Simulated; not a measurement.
# O7Be4Te, r2SCAN: a self-consistent calculation at fixed positions

Program: an electronic-structure code (development build), plane waves with its own PAW datasets. The cell is strained, with displaced atoms. It was generated, and needn't be a real material.

## Input

Lengths are in Å, energies in eV and positions fractional. Keys for the starting density, mixing and convergence are left out.

```yaml
crystal:
  lattice:
    - [-0.075332, 3.73246, 3.734486]
    - [4.022049, -0.223707, 3.882862]
    - [3.730478, 3.589264, 0.067865]
  atoms:
    - { symbol: O, position: [0.744534, 0.757361, 0.7372] }
    - { symbol: O, position: [0.728265, 0.275236, 0.267825] }
    - { symbol: O, position: [0.74554, 0.25063, 0.742362] }
    - { symbol: O, position: [0.262479, 0.742573, 0.747019] }
    - { symbol: O, position: [0.251284, 0.732147, 0.259005] }
    - { symbol: O, position: [0.70668, 0.738153, 0.25248] }
    - { symbol: O, position: [0.223471, 0.246164, 0.751358] }
    - { symbol: Be, position: [0.609529, 0.657573, 0.602169] }
    - { symbol: Be, position: [0.117453, 0.631926, 0.623488] }
    - { symbol: Be, position: [0.660812, 0.641546, 0.105754] }
    - { symbol: Be, position: [0.630997, 0.087182, 0.661079] }
    - { symbol: Te, position: [0.024835, 0.970808, 0.017807] }
kpoints:
  mp_grid: { grid: [4, 4, 4], shift: [0.5, 0.5, 0.0] }
magnetization:
  spin_polarized: false
scf:
  occupations: { method: fermi_dirac }
  lower_state_search: "off"
hamiltonian:
  pseudopotentials: { kind: paw }
  xc: r2scan
basis:
  ecutwfc: 500
```

## Result

- Free energy: -11353.8461 eV per cell, -946.1538 eV per atom (its zero depends on the PAW datasets)
- Energy extrapolated to zero smearing: -11353.8428 eV per cell
- Valence electrons: 66
- k-points at the start of the run: 32
- Spin: not polarised

Electrons near each atom are the smooth valence density's integral over a sphere (radii in Å: O 0.95, Be 1.31, Te 1.40). The spheres may overlap, only waves up to 11 Å⁻¹ are summed, and the values aren't ionic charges.

| Atom | Electrons |
|---|---|
| O 1 | 6.04 |
| O 2 | 5.73 |
| O 3 | 5.77 |
| O 4 | 5.94 |
| O 5 | 6.01 |
| O 6 | 6.06 |
| O 7 | 5.89 |
| Be 8 | 4.99 |
| Be 9 | 4.31 |
| Be 10 | 5.89 |
| Be 11 | 4.40 |
| Te 12 | 15.18 |

Long-wave Fourier components of the smooth valence density, as the integral over the cell of the density times exp(-iG·r), in electrons:

| h k l | d, Å | Re | Im |
|---|---|---|---|
| 0 1 0 | 4.660 | 9.01 | 9.25 |
| 1 0 0 | 4.428 | 8.24 | 5.00 |
| 1 1 1 | 4.314 | 8.83 | -7.46 |
| 0 0 1 | 4.217 | 8.50 | 5.35 |
| 0 1 1 | 3.896 | 15.9 | 2.58 |
| 1 1 0 | 3.770 | 15.6 | -1.97 |
| 1 0 1 | 3.760 | 15.1 | -1.48 |
| 1 -1 0 | 2.843 | 3.98 | -1.22 |
| 1 2 1 | 2.787 | 4.66 | 0.18 |
| 0 1 -1 | 2.686 | 3.67 | 0.49 |
| 2 1 1 | 2.639 | 4.67 | -6.63 |
| 1 0 -1 | 2.638 | 4.29 | -2.78 |
| 1 1 2 | 2.586 | 3.65 | 1.45 |
| 0 2 1 | 2.442 | 8.95 | -2.07 |

This state isn't known to be the ground state.
